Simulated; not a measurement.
# CoO, r2SCAN +U: a self-consistent calculation at fixed positions

Program: an electronic-structure code (development build), plane waves with its own PAW datasets. The cell is a known structure type with other elements put in, at an estimated volume. It was generated, and needn't be a real material.

## Input

Lengths are in Å, energies in eV and positions fractional. Keys for the starting density, mixing and convergence are left out.

```yaml
crystal:
  lattice:
    - [0.0, 2.18455966, 2.18455966]
    - [2.18455966, 0.0, 2.18455966]
    - [2.18455966, 2.18455966, 0.0]
  atoms:
    - { symbol: Co, position: [0.0, 0.0, 0.0], spin: 3.0 }
    - { symbol: O, position: [0.5, 0.5, 0.5] }
kpoints:
  mp_grid: { grid: [7, 7, 7], shift: [0.0, 0.0, 0.0] }
magnetization:
  spin_polarized: true
scf:
  occupations: { method: fermi_dirac, width: 0.0823 }
hamiltonian:
  pseudopotentials: { kind: paw }
  xc: r2scan
  hubbard:
    projectors: all-electron-ortho-atomic
    sites: [{ species: Co, l: d, u_eff: 3.64 }]
basis:
  ecutwfc: 500
```

## Result

- Free energy: -5698.9990 eV per cell, -2849.4995 eV per atom (its zero depends on the PAW datasets)
- Energy extrapolated to zero smearing: -5698.9990 eV per cell
- Valence electrons: 23
- k-points at the start of the run: 172 (the crystal's symmetry wasn't imposed)
- Spin: collinear
- Total spin moment of the cell: about 3.0 μB

Electrons near each atom are the smooth valence density's integral over a sphere (radii in Å: Co 1.39, O 0.95). The spheres may overlap, only waves up to 11 Å⁻¹ are summed, and the values aren't ionic charges. The spin moments are the program's own, from other spheres that don't overlap.

| Atom | Electrons | Spin moment, μB |
|---|---|---|
| Co 1 | 16.15 | 2.69 |
| O 2 | 5.79 | 0.17 |

Eigenvalues of the Hubbard occupation matrices (spin up; spin down):

- Co 1 3d: 1.00 1.00 1.00 1.00 1.00; 0.04 0.10 0.10 0.99 0.99

Long-wave Fourier components of the smooth valence density, as its integral over the cell times exp(-iG·r), in electrons:

| h k l | d, Å | Re | Im |
|---|---|---|---|
| 0 0 1 | 2.522 | 7.35 | 0.00 |
| 0 1 0 | 2.522 | 7.38 | 0.00 |
| 1 0 0 | 2.522 | 7.35 | 0.00 |
| 1 1 1 | 2.522 | 7.35 | 0.00 |
| 0 1 1 | 2.185 | 13.7 | 0.00 |
| 1 0 1 | 2.185 | 13.7 | 0.00 |
| 1 1 0 | 2.185 | 13.7 | 0.00 |
| 1 2 1 | 1.545 | 9.41 | 0.00 |
| 2 1 1 | 1.545 | 9.26 | 0.00 |
| 0 1 -1 | 1.545 | 9.41 | 0.00 |
| 1 0 -1 | 1.545 | 9.26 | 0.00 |
| 1 1 2 | 1.545 | 9.26 | 0.00 |
| 1 -1 0 | 1.545 | 9.41 | 0.00 |
| 0 1 2 | 1.317 | 4.63 | 0.00 |

This state isn't known to be the ground state.
